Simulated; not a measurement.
# O4S2Sc4, BLYP: a self-consistent calculation at fixed positions

Program: an electronic-structure code (development build), plane waves with its own PAW datasets. The cell is strained, with displaced atoms. It was generated, and needn't be a real material.

## Input

Lengths are in Å, energies in eV and positions fractional. Keys for the starting density, mixing and convergence are left out.

```yaml
crystal:
  lattice:
    - [1.808744, 3.004138, 0.013209]
    - [-1.758963, 2.975396, 0.023003]
    - [-0.034838, 0.074366, 12.476503]
  atoms:
    - { symbol: O, position: [0.32376, 0.351001, 0.067451] }
    - { symbol: O, position: [0.658525, 0.687345, 0.565962] }
    - { symbol: O, position: [0.326436, 0.33607, 0.435308] }
    - { symbol: O, position: [0.664181, 0.659786, 0.932966] }
    - { symbol: S, position: [0.007237, 0.980457, 0.252329] }
    - { symbol: S, position: [0.002911, 0.003643, 0.748531] }
    - { symbol: Sc, position: [0.327183, 0.333002, 0.897163] }
    - { symbol: Sc, position: [0.654356, 0.670799, 0.389399] }
    - { symbol: Sc, position: [0.333407, 0.340482, 0.600354] }
    - { symbol: Sc, position: [0.661023, 0.673527, 0.108568] }
kpoints:
  mp_grid: { grid: [6, 6, 2], shift: [0.5, 0.5, 0.0] }
magnetization:
  spin_polarized: false
scf:
  occupations: { method: cold, width: 0.0445 }
  lower_state_search: "off"
hamiltonian:
  pseudopotentials: { kind: paw }
  xc: blyp
basis:
  ecutwfc: 420
```

## Result

- Free energy: -12678.7839 eV per cell, -1267.8784 eV per atom (its zero depends on the PAW datasets)
- Energy extrapolated to zero smearing: -12678.7839 eV per cell
- Valence electrons: 80
- k-points at the start of the run: 36
- Spin: not polarised

Electrons near each atom are the smooth valence density's integral over a sphere (radii in Å: O 0.95, S 1.32, Sc 1.40). The spheres may overlap, only waves up to 11 Å⁻¹ are summed, and the values aren't ionic charges.

| Atom | Electrons |
|---|---|
| O 1 | 5.79 |
| O 2 | 5.79 |
| O 3 | 5.79 |
| O 4 | 5.79 |
| S 5 | 5.55 |
| S 6 | 5.48 |
| Sc 7 | 9.95 |
| Sc 8 | 9.90 |
| Sc 9 | 10.02 |
| Sc 10 | 9.90 |

Long-wave Fourier components of the smooth valence density, as the integral over the cell of the density times exp(-iG·r), in electrons:

| h k l | d, Å | Re | Im |
|---|---|---|---|
| 0 0 1 | 12.476 | -0.22 | -0.75 |
| 0 0 2 | 6.238 | 14.0 | 0.10 |
| 0 0 3 | 4.159 | -0.16 | 0.98 |
| 0 0 4 | 3.119 | -18.8 | -0.70 |
| 1 0 0 | 3.086 | -16.9 | -1.09 |
| 0 1 0 | 3.042 | -16.6 | 1.13 |
| 1 0 1 | 2.997 | 7.30 | 0.65 |
| 1 0 -1 | 2.995 | -6.30 | -0.29 |
| 1 1 0 | 2.989 | -16.1 | 0.09 |
| 0 1 1 | 2.962 | 6.77 | 0.12 |
| 0 1 -1 | 2.947 | -8.17 | -0.32 |
| 1 1 1 | 2.915 | -6.51 | -0.30 |
| 1 1 -1 | 2.899 | 6.70 | -0.35 |
| 1 0 2 | 2.767 | -13.4 | -1.16 |

This state isn't known to be the ground state.
